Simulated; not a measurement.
# SbCl5Rb2, a composed functional: a self-consistent calculation at fixed positions

Program: an electronic-structure code (development build), plane waves with its own PAW datasets. The cell is a crystal's, with a point defect. It was generated, and needn't be a real material.

## Input

Lengths are in Å, energies in eV and positions fractional. Keys for the starting density, mixing and convergence are left out.

```yaml
crystal:
  lattice:
    - [0.002651, 4.932396, 4.92075]
    - [4.94095, -0.001523, 4.924923]
    - [4.938097, 4.933716, 0.00133]
  atoms:
    - { symbol: Sb, position: [0.007065, 0.993079, 0.005953] }
    - { symbol: Cl, position: [0.745513, 0.248048, 0.234304] }
    - { symbol: Cl, position: [0.241501, 0.766127, 0.237677] }
    - { symbol: Cl, position: [0.237483, 0.779113, 0.744521] }
    - { symbol: Cl, position: [0.773062, 0.234493, 0.739523] }
    - { symbol: Cl, position: [0.768659, 0.782801, 0.228244] }
    - { symbol: Rb, position: [0.253073, 0.224051, 0.259984] }
    - { symbol: Rb, position: [0.747803, 0.747003, 0.762615] }
kpoints:
  mp_grid: { grid: [3, 3, 3], shift: [0.0, 0.0, 0.5] }
magnetization:
  spin_polarized: false
scf:
  occupations: { method: fermi_dirac }
  lower_state_search: "off"
hamiltonian:
  pseudopotentials: { kind: paw }
  xc:
    exchange: { pbe: { weight: 1.0, kappa: 0.539, mu: 0.2173 } }
    correlation: pbe
total_charge: 1
basis:
  ecutwfc: 420
```

## Result

- Free energy: -18388.1499 eV per cell, -2298.5187 eV per atom (its zero depends on the PAW datasets)
- Energy extrapolated to zero smearing: -18388.1013 eV per cell
- Valence electrons: 67
- k-points at the start of the run: 14
- Spin: not polarised

Electrons near each atom are the smooth valence density's integral over a sphere (radii in Å: Sb 1.40, Cl 1.28, Rb 1.40). The spheres may overlap, only waves up to 11 Å⁻¹ are summed, and the values aren't ionic charges.

| Atom | Electrons |
|---|---|
| Sb 1 | 13.35 |
| Cl 2 | 6.20 |
| Cl 3 | 6.24 |
| Cl 4 | 6.22 |
| Cl 5 | 6.18 |
| Cl 6 | 6.30 |
| Rb 7 | 7.43 |
| Rb 8 | 7.43 |

Long-wave Fourier components of the smooth valence density, as its integral over the cell times exp(-iG·r), in electrons:

| h k l | d, Å | Re | Im |
|---|---|---|---|
| 0 1 0 | 5.698 | 16.8 | 6.15 |
| 1 1 1 | 5.695 | 13.8 | 5.35 |
| 0 0 1 | 5.693 | 13.7 | -6.16 |
| 1 0 0 | 5.691 | 14.3 | 5.29 |
| 0 1 1 | 4.938 | 4.23 | 0.41 |
| 1 0 1 | 4.934 | 4.16 | 1.11 |
| 1 1 0 | 4.922 | 15.6 | -0.28 |
| 1 -1 0 | 3.490 | 7.18 | -2.21 |
| 1 1 2 | 3.490 | 7.03 | -3.13 |
| 1 2 1 | 3.488 | 15.7 | 3.35 |
| 0 1 -1 | 3.486 | 15.4 | 3.20 |
| 1 0 -1 | 3.484 | 15.4 | 0.84 |
| 2 1 1 | 3.484 | 15.5 | 1.53 |
| 0 2 1 | 2.978 | 8.09 | 3.83 |

This state isn't known to be the ground state.
